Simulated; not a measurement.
# Hg2Ce2Cs2Se6, PBE: a self-consistent calculation at fixed positions

Program: an electronic-structure code (development build), plane waves with its own PAW datasets. The cell matches entry 4313797 of the Crystallography Open Database, at 1.015 times its volume per atom.

## Input

Lengths are in Å, energies in eV and positions fractional. Keys for the starting density, mixing and convergence are left out.

```yaml
crystal:
  lattice:
    - [4.393902, 0.0, 0.0]
    - [2.196951, -7.922572, 0.0]
    - [0.0, 0.0, -11.373553]
  atoms:
    - { symbol: Hg, position: [0.45588, 0.08824, 0.75] }
    - { symbol: Hg, position: [0.54412, 0.91176, 0.25] }
    - { symbol: Ce, position: [0.0, 0.0, 0.0] }
    - { symbol: Ce, position: [0.0, 0.0, 0.5] }
    - { symbol: Cs, position: [0.74296, 0.51408, 0.75] }
    - { symbol: Cs, position: [0.25704, 0.48592, 0.25] }
    - { symbol: Se, position: [0.37457, 0.25086, 0.94952] }
    - { symbol: Se, position: [0.62543, 0.74914, 0.44952] }
    - { symbol: Se, position: [0.62543, 0.74914, 0.05048] }
    - { symbol: Se, position: [0.37457, 0.25086, 0.55048] }
    - { symbol: Se, position: [0.06201, 0.87598, 0.75] }
    - { symbol: Se, position: [0.93799, 0.12402, 0.25] }
kpoints:
  mp_grid: { grid: [4, 3, 2], shift: [0.5, 0.0, 0.5] }
magnetization:
  spin_polarized: false
scf:
  occupations: { method: fermi_dirac }
  lower_state_search: "off"
hamiltonian:
  pseudopotentials: { kind: paw }
  xc: pbe
basis:
  ecutwfc: 420
```

## Result

- Free energy: -84948.7094 eV per cell, -7079.0591 eV per atom (its zero depends on the PAW datasets)
- Energy extrapolated to zero smearing: -84948.3721 eV per cell
- Valence electrons: 178
- k-points at the start of the run: 6
- Spin: not polarised

Electrons near each atom are the smooth valence density's integral over a sphere (radii in Å: Hg 1.40, Ce 1.40, Cs 1.40, Se 1.40). The spheres may overlap, only waves up to 11 Å⁻¹ are summed, and the values aren't ionic charges.

| Atom | Electrons |
|---|---|
| Hg 1 | 18.62 |
| Hg 2 | 18.62 |
| Ce 3 | 9.28 |
| Ce 4 | 9.28 |
| Cs 5 | 6.69 |
| Cs 6 | 6.69 |
| Se 7 | 15.04 |
| Se 8 | 15.04 |
| Se 9 | 15.04 |
| Se 10 | 15.04 |
| Se 11 | 15.05 |
| Se 12 | 15.05 |

Long-wave Fourier components of the smooth valence density, as its integral over the cell times exp(-iG·r), in electrons:

| h k l | d, Å | Re | Im |
|---|---|---|---|
| 0 1 0 | 7.923 | 58.0 | 0.00 |
| 0 1 1 | 6.501 | 15.3 | 0.00 |
| 0 1 -1 | 6.501 | -15.3 | 0.00 |
| 0 0 2 | 5.687 | -12.0 | 0.00 |
| 0 1 2 | 4.620 | -20.7 | 0.00 |
| 0 1 -2 | 4.620 | -20.7 | 0.00 |
| 1 0 0 | 4.234 | -28.9 | 0.00 |
| 1 1 0 | 4.234 | -28.9 | 0.00 |
| 1 0 1 | 3.968 | 19.9 | 0.00 |
| 1 0 -1 | 3.968 | -19.9 | 0.00 |
| 1 1 1 | 3.968 | -19.9 | 0.00 |
| 1 1 -1 | 3.968 | 19.9 | 0.00 |
| 0 2 0 | 3.961 | -14.8 | 0.00 |
| 0 2 1 | 3.741 | 2.53 | 0.00 |

This state isn't known to be the ground state.
